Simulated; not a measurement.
# O2S6Na6P2, RPBE: a self-consistent calculation at fixed positions

Program: an electronic-structure code (development build), plane waves with its own PAW datasets. The cell matches entry 1533013 of the Crystallography Open Database, at 0.982 times its volume per atom.

## Input

Lengths are in Å, energies in eV and positions fractional. Keys for the starting density, mixing and convergence are left out.

```yaml
crystal:
  lattice:
    - [4.726837, 5.738655, 0.0]
    - [4.726837, -5.738655, 0.0]
    - [0.0, 0.0, -5.896854]
  atoms:
    - { symbol: O, position: [0.803, 0.197, 0.3886] }
    - { symbol: O, position: [0.197, 0.803, 0.8886] }
    - { symbol: S, position: [0.6191, 0.3809, 0.7279] }
    - { symbol: S, position: [0.3809, 0.6191, 0.2279] }
    - { symbol: Na, position: [0.315, 0.0834, 0.7505] }
    - { symbol: Na, position: [0.685, 0.9166, 0.2505] }
    - { symbol: Na, position: [0.9166, 0.685, 0.7505] }
    - { symbol: Na, position: [0.0834, 0.315, 0.2505] }
    - { symbol: S, position: [0.6894, 0.9548, 0.7747] }
    - { symbol: S, position: [0.3106, 0.0452, 0.2747] }
    - { symbol: S, position: [0.0452, 0.3106, 0.7747] }
    - { symbol: S, position: [0.9548, 0.6894, 0.2747] }
    - { symbol: P, position: [0.794, 0.206, 0.645] }
    - { symbol: P, position: [0.206, 0.794, 0.145] }
    - { symbol: Na, position: [0.3684, 0.6316, 0.7062] }
    - { symbol: Na, position: [0.6316, 0.3684, 0.2062] }
kpoints:
  mp_grid: { grid: [3, 3, 3], shift: [0.0, 0.0, 0.0] }
magnetization:
  spin_polarized: false
scf:
  occupations: { method: fermi_dirac }
  lower_state_search: "off"
hamiltonian:
  pseudopotentials: { kind: paw }
  xc: rpbe
basis:
  ecutwfc: 420
```

## Result

- Free energy: -17038.6425 eV per cell, -1064.9152 eV per atom (its zero depends on the PAW datasets)
- Energy extrapolated to zero smearing: -17038.6425 eV per cell
- Valence electrons: 112
- k-points at the start of the run: 8
- Spin: not polarised

Electrons near each atom are the smooth valence density's integral over a sphere (radii in Å: O 0.95, S 1.32, Na 1.40, P 1.39). The spheres may overlap, only waves up to 11 Å⁻¹ are summed, and the values aren't ionic charges.

| Atom | Electrons |
|---|---|
| O 1 | 5.93 |
| O 2 | 5.93 |
| S 3 | 5.52 |
| S 4 | 5.52 |
| Na 5 | 8.31 |
| Na 6 | 8.31 |
| Na 7 | 8.31 |
| Na 8 | 8.31 |
| S 9 | 5.53 |
| S 10 | 5.53 |
| S 11 | 5.53 |
| S 12 | 5.53 |
| P 13 | 6.80 |
| P 14 | 6.80 |
| Na 15 | 8.28 |
| Na 16 | 8.28 |

Long-wave Fourier components of the smooth valence density, as the integral over the cell of the density times exp(-iG·r), in electrons:

| h k l | d, Å | Re | Im |
|---|---|---|---|
| 0 1 0 | 7.297 | 1.09 | 0.00 |
| 1 0 0 | 7.297 | 1.09 | 0.00 |
| 1 -1 0 | 5.739 | -13.9 | 0.00 |
| 1 1 0 | 4.727 | 5.57 | 0.00 |
| 0 1 1 | 4.587 | -7.73 | 8.24 |
| 0 1 -1 | 4.587 | 7.73 | 8.24 |
| 1 0 1 | 4.587 | 7.73 | -8.24 |
| 1 0 -1 | 4.587 | -7.73 | -8.24 |
| 1 -1 1 | 4.113 | 9.55 | -7.27 |
| 1 -1 -1 | 4.113 | -9.55 | -7.27 |
| 0 2 0 | 3.648 | -14.1 | 0.00 |
| 2 0 0 | 3.648 | -14.1 | 0.00 |
| 1 -2 0 | 3.546 | -5.86 | 0.00 |
| 2 -1 0 | 3.546 | -5.86 | 0.00 |

This state isn't known to be the ground state.
